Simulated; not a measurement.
# Ru4Sb4, HSE06: a self-consistent calculation at fixed positions

Program: an electronic-structure code (development build), plane waves with its own PAW datasets. The cell is strained, with displaced atoms. It was generated, and needn't be a real material.

## Input

Lengths are in Å, energies in eV and positions fractional. Keys for the starting density, mixing and convergence are left out.

```yaml
crystal:
  lattice:
    - [6.053129, 0.050972, -0.092095]
    - [0.031659, 3.852877, 0.040742]
    - [-0.101657, 0.072406, 6.615563]
  atoms:
    - { symbol: Ru, position: [0.038892, 0.246099, 0.201156] }
    - { symbol: Ru, position: [0.563332, 0.728114, 0.702456] }
    - { symbol: Ru, position: [0.527007, 0.203882, 0.301211] }
    - { symbol: Ru, position: [0.01317, 0.752305, 0.765469] }
    - { symbol: Sb, position: [0.179661, 0.301777, 0.528098] }
    - { symbol: Sb, position: [0.286377, 0.742731, 0.052766] }
    - { symbol: Sb, position: [0.722295, 0.16186, 0.906169] }
    - { symbol: Sb, position: [0.767019, 0.708077, 0.441799] }
kpoints:
  mp_grid: { grid: [2, 3, 2], shift: [0, 0, 0] }
magnetization:
  spin_polarized: false
scf:
  occupations: { method: gaussian, width: 0.0114 }
hamiltonian:
  pseudopotentials: { kind: paw }
  xc: hse06
basis:
  ecutwfc: 420
```

## Result

The hybrid ran on the mesh above. Its free energy and density were then corrected to a 3×5×3 mesh, by adding the change that a PBE run showed between the two meshes.

- Free energy: -49474.3233 eV per cell, -6184.2904 eV per atom (its zero depends on the PAW datasets)
- Valence electrons: 124
- k-points at the start of the run: 8
- Spin: not polarised

Electrons near each atom are the smooth valence density's integral over a sphere (radii in Å: Ru 1.40, Sb 1.40). The spheres may overlap, only waves up to 11 Å⁻¹ are summed, and the values aren't ionic charges.

| Atom | Electrons |
|---|---|
| Ru 1 | 15.39 |
| Ru 2 | 15.71 |
| Ru 3 | 15.23 |
| Ru 4 | 15.44 |
| Sb 5 | 13.39 |
| Sb 6 | 13.24 |
| Sb 7 | 13.37 |
| Sb 8 | 13.74 |

Long-wave Fourier components of the smooth valence density, as its integral over the cell times exp(-iG·r), in electrons:

| h k l | d, Å | Re | Im |
|---|---|---|---|
| 0 0 1 | 6.612 | -4.90 | 1.37 |
| 1 0 0 | 6.050 | 2.56 | 4.57 |
| 1 0 -1 | 4.534 | 10.9 | -6.49 |
| 1 0 1 | 4.397 | -6.29 | -3.07 |
| 0 1 0 | 3.852 | 1.16 | 2.14 |
| 0 1 1 | 3.360 | -19.2 | -0.50 |
| 0 0 2 | 3.306 | -8.96 | 2.39 |
| 0 1 -1 | 3.297 | 36.1 | 1.54 |
| 1 1 0 | 3.275 | -7.73 | 2.45 |
| 1 -1 0 | 3.224 | 0.58 | 8.38 |
| 2 0 0 | 3.025 | 3.56 | -20.9 |
| 1 0 -2 | 2.940 | 21.5 | -0.95 |
| 1 -1 -1 | 2.939 | -26.8 | 1.91 |
| 1 1 1 | 2.937 | 25.9 | 7.43 |

This state isn't known to be the ground state.
